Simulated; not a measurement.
# Sb2Ag2Mg2, PBE: a self-consistent calculation at fixed positions

Program: an electronic-structure code (development build), plane waves with its own PAW datasets. The cell is strained, with displaced atoms. It was generated, and needn't be a real material.

## Input

Lengths are in Å, energies in eV and positions fractional. Keys for the starting density, mixing and convergence are left out.

```yaml
crystal:
  lattice:
    - [4.261565, -0.101739, -0.12409]
    - [-0.101739, 4.387001, -0.011843]
    - [-0.193428, -0.018461, 7.122432]
  atoms:
    - { symbol: Sb, position: [0.262997, 0.249628, 0.726692] }
    - { symbol: Sb, position: [0.755189, 0.764334, 0.264458] }
    - { symbol: Ag, position: [0.773678, 0.270652, 0.997393] }
    - { symbol: Ag, position: [0.236024, 0.757679, 0.982153] }
    - { symbol: Mg, position: [0.243503, 0.202791, 0.333681] }
    - { symbol: Mg, position: [0.775258, 0.726383, 0.679636] }
kpoints:
  mp_grid: { grid: [4, 4, 3], shift: [0.5, 0.0, 0.5] }
magnetization:
  spin_polarized: false
scf:
  occupations: { method: methfessel_paxton, width: 0.2672 }
  lower_state_search: "off"
hamiltonian:
  pseudopotentials: { kind: paw }
  xc: pbe
basis:
  ecutwfc: 420
```

## Result

- Free energy: -31998.6650 eV per cell, -5333.1108 eV per atom (its zero depends on the PAW datasets)
- Energy extrapolated to zero smearing: -31998.6625 eV per cell
- Valence electrons: 88
- k-points at the start of the run: 24
- Spin: not polarised

Electrons near each atom are the smooth valence density's integral over a sphere (radii in Å: Sb 1.40, Ag 1.40, Mg 1.40). The spheres may overlap, only waves up to 11 Å⁻¹ are summed, and the values aren't ionic charges.

| Atom | Electrons |
|---|---|
| Sb 1 | 13.24 |
| Sb 2 | 13.20 |
| Ag 3 | 18.10 |
| Ag 4 | 18.11 |
| Mg 5 | 8.84 |
| Mg 6 | 8.83 |

Long-wave Fourier components of the smooth valence density, as the integral over the cell of the density times exp(-iG·r), in electrons:

| h k l | d, Å | Re | Im |
|---|---|---|---|
| 0 0 1 | 7.114 | 23.2 | 2.51 |
| 0 1 0 | 4.383 | 0.99 | 0.34 |
| 1 0 0 | 4.253 | 4.71 | -0.17 |
| 1 0 -1 | 3.745 | -5.76 | 1.35 |
| 0 1 -1 | 3.744 | -8.06 | 4.94 |
| 0 1 1 | 3.720 | 4.16 | -2.84 |
| 1 0 1 | 3.563 | 10.9 | 0.99 |
| 0 0 2 | 3.557 | -0.44 | 3.23 |
| 1 -1 0 | 3.127 | 6.22 | -5.79 |
| 1 1 0 | 2.983 | -6.49 | -3.46 |
| 1 -1 -1 | 2.902 | -34.5 | 1.88 |
| 1 -1 1 | 2.825 | -30.3 | -1.02 |
| 1 0 -2 | 2.808 | -7.08 | -0.90 |
| 1 1 -1 | 2.796 | 33.2 | -2.83 |

This state isn't known to be the ground state.
